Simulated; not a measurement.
# Ir4Si4, r2SCAN0: a self-consistent calculation at fixed positions

Program: an electronic-structure code (development build), plane waves with its own PAW datasets. The cell is strained, with displaced atoms. It was generated, and needn't be a real material.

## Input

Lengths are in Å, energies in eV and positions fractional. Keys for the starting density, mixing and convergence are left out.

```yaml
crystal:
  lattice:
    - [5.539946, 0.052135, -0.134103]
    - [0.030217, 3.144128, -0.015041]
    - [-0.151495, -0.029315, 6.212914]
  atoms:
    - { symbol: Ir, position: [0.504739, 0.761868, 0.192373] }
    - { symbol: Ir, position: [0.997837, 0.742235, 0.289545] }
    - { symbol: Ir, position: [0.502087, 0.236073, 0.812503] }
    - { symbol: Ir, position: [0.010152, 0.257982, 0.706478] }
    - { symbol: Si, position: [0.311935, 0.214091, 0.438656] }
    - { symbol: Si, position: [0.813575, 0.26266, 0.063828] }
    - { symbol: Si, position: [0.681297, 0.760369, 0.567983] }
    - { symbol: Si, position: [0.197596, 0.750889, 0.931165] }
kpoints:
  mp_grid: { grid: [2, 4, 2], shift: [0, 0, 0] }
magnetization:
  spin_polarized: false
scf:
  occupations: { method: fermi_dirac }
hamiltonian:
  pseudopotentials: { kind: paw }
  xc: r2scan0
basis:
  ecutwfc: 500
```

## Result

The hybrid ran on the mesh above. Its free energy and density were then corrected to a 3×6×3 mesh, by adding the change that an r2SCAN run showed between the two meshes.

- Free energy: -50341.2074 eV per cell, -6292.6509 eV per atom (its zero depends on the PAW datasets)
- Valence electrons: 84
- k-points at the start of the run: 12
- Spin: not polarised

Electrons near each atom are the smooth valence density's integral over a sphere (radii in Å: Ir 1.40, Si 1.40). The spheres may overlap, only waves up to 11 Å⁻¹ are summed, and the values aren't ionic charges.

| Atom | Electrons |
|---|---|
| Ir 1 | 16.50 |
| Ir 2 | 16.49 |
| Ir 3 | 16.58 |
| Ir 4 | 16.50 |
| Si 5 | 4.00 |
| Si 6 | 4.40 |
| Si 7 | 3.95 |
| Si 8 | 4.40 |

Long-wave Fourier components of the smooth valence density, as the integral over the cell of the density times exp(-iG·r), in electrons:

| h k l | d, Å | Re | Im |
|---|---|---|---|
| 0 0 1 | 6.207 | 3.30 | -0.06 |
| 1 0 0 | 5.534 | -0.23 | -0.22 |
| 1 0 -1 | 4.234 | -14.4 | 0.50 |
| 1 0 1 | 4.035 | -11.7 | 0.32 |
| 0 1 0 | 3.144 | 0.94 | 0.04 |
| 0 0 2 | 3.104 | -29.9 | 0.01 |
| 0 1 -1 | 2.814 | -33.5 | -0.12 |
| 0 1 1 | 2.795 | 34.3 | 0.03 |
| 2 0 0 | 2.767 | 34.4 | -1.70 |
| 1 0 -2 | 2.765 | -4.40 | 0.88 |
| 1 1 0 | 2.756 | -3.29 | -0.22 |
| 1 -1 0 | 2.712 | -1.71 | -0.04 |
| 1 0 2 | 2.653 | -1.01 | -0.70 |
| 2 0 -1 | 2.574 | 0.06 | 0.29 |

This state isn't known to be the ground state.
